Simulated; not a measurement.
# O6PbP2, r2SCAN: a self-consistent calculation at fixed positions

Program: an electronic-structure code (development build), plane waves with its own PAW datasets. The cell is a known structure type with other elements put in, at an estimated volume. It was generated, and needn't be a real material.

## Input

Lengths are in Å, energies in eV and positions fractional. Keys for the starting density, mixing and convergence are left out.

```yaml
crystal:
  lattice:
    - [2.500213, 4.330493, 0.0]
    - [-2.500213, 4.330493, 0.0]
    - [0.0, 0.0, 5.074576]
  atoms:
    - { symbol: O, position: [0.37952, 0.62048, 0.29531] }
    - { symbol: O, position: [0.0, 0.37952, 0.29531] }
    - { symbol: O, position: [0.62048, 0.0, 0.29531] }
    - { symbol: O, position: [0.0, 0.62048, 0.70469] }
    - { symbol: O, position: [0.62048, 0.37952, 0.70469] }
    - { symbol: O, position: [0.37952, 0.0, 0.70469] }
    - { symbol: Pb, position: [0.0, 0.0, 0.0] }
    - { symbol: P, position: [0.3333, 0.3334, 0.5] }
    - { symbol: P, position: [0.6667, 0.6666, 0.5] }
kpoints:
  mp_grid: { grid: [4, 4, 4], shift: [0.0, 0.0, 0.5] }
magnetization:
  spin_polarized: false
scf:
  occupations: { method: fermi_dirac }
  lower_state_search: "off"
hamiltonian:
  pseudopotentials: { kind: paw }
  xc: r2scan
basis:
  ecutwfc: 500
```

## Result

- Free energy: -16849.0216 eV per cell, -1872.1135 eV per atom (its zero depends on the PAW datasets)
- Energy extrapolated to zero smearing: -16849.0216 eV per cell
- Valence electrons: 60
- k-points at the start of the run: 20
- Spin: not polarised

Electrons near each atom are the smooth valence density's integral over a sphere (radii in Å: O 0.95, Pb 1.40, P 1.39). The spheres may overlap, only waves up to 11 Å⁻¹ are summed, and the values aren't ionic charges.

| Atom | Electrons |
|---|---|
| O 1 | 5.71 |
| O 2 | 5.71 |
| O 3 | 5.71 |
| O 4 | 5.71 |
| O 5 | 5.71 |
| O 6 | 5.71 |
| Pb 7 | 11.88 |
| P 8 | 5.92 |
| P 9 | 5.92 |

Long-wave Fourier components of the smooth valence density, as the integral over the cell of the density times exp(-iG·r), in electrons:

| h k l | d, Å | Re | Im |
|---|---|---|---|
| 0 0 1 | 5.075 | -4.67 | 0.00 |
| 0 1 0 | 4.330 | 2.53 | 0.00 |
| 1 0 0 | 4.330 | 2.53 | 0.00 |
| 1 1 0 | 4.330 | 2.53 | 0.00 |
| 0 1 1 | 3.294 | 11.0 | 0.00 |
| 0 1 -1 | 3.294 | 11.0 | 0.00 |
| 1 0 1 | 3.294 | 11.0 | 0.00 |
| 1 0 -1 | 3.294 | 11.0 | 0.00 |
| 1 1 1 | 3.294 | 11.0 | 0.00 |
| 1 1 -1 | 3.294 | 11.0 | 0.00 |
| 0 0 2 | 2.537 | -11.7 | 0.00 |
| 1 2 0 | 2.500 | -3.06 | 0.00 |
| 1 -1 0 | 2.500 | -3.06 | 0.00 |
| 2 1 0 | 2.500 | -3.06 | 0.00 |

This state isn't known to be the ground state.
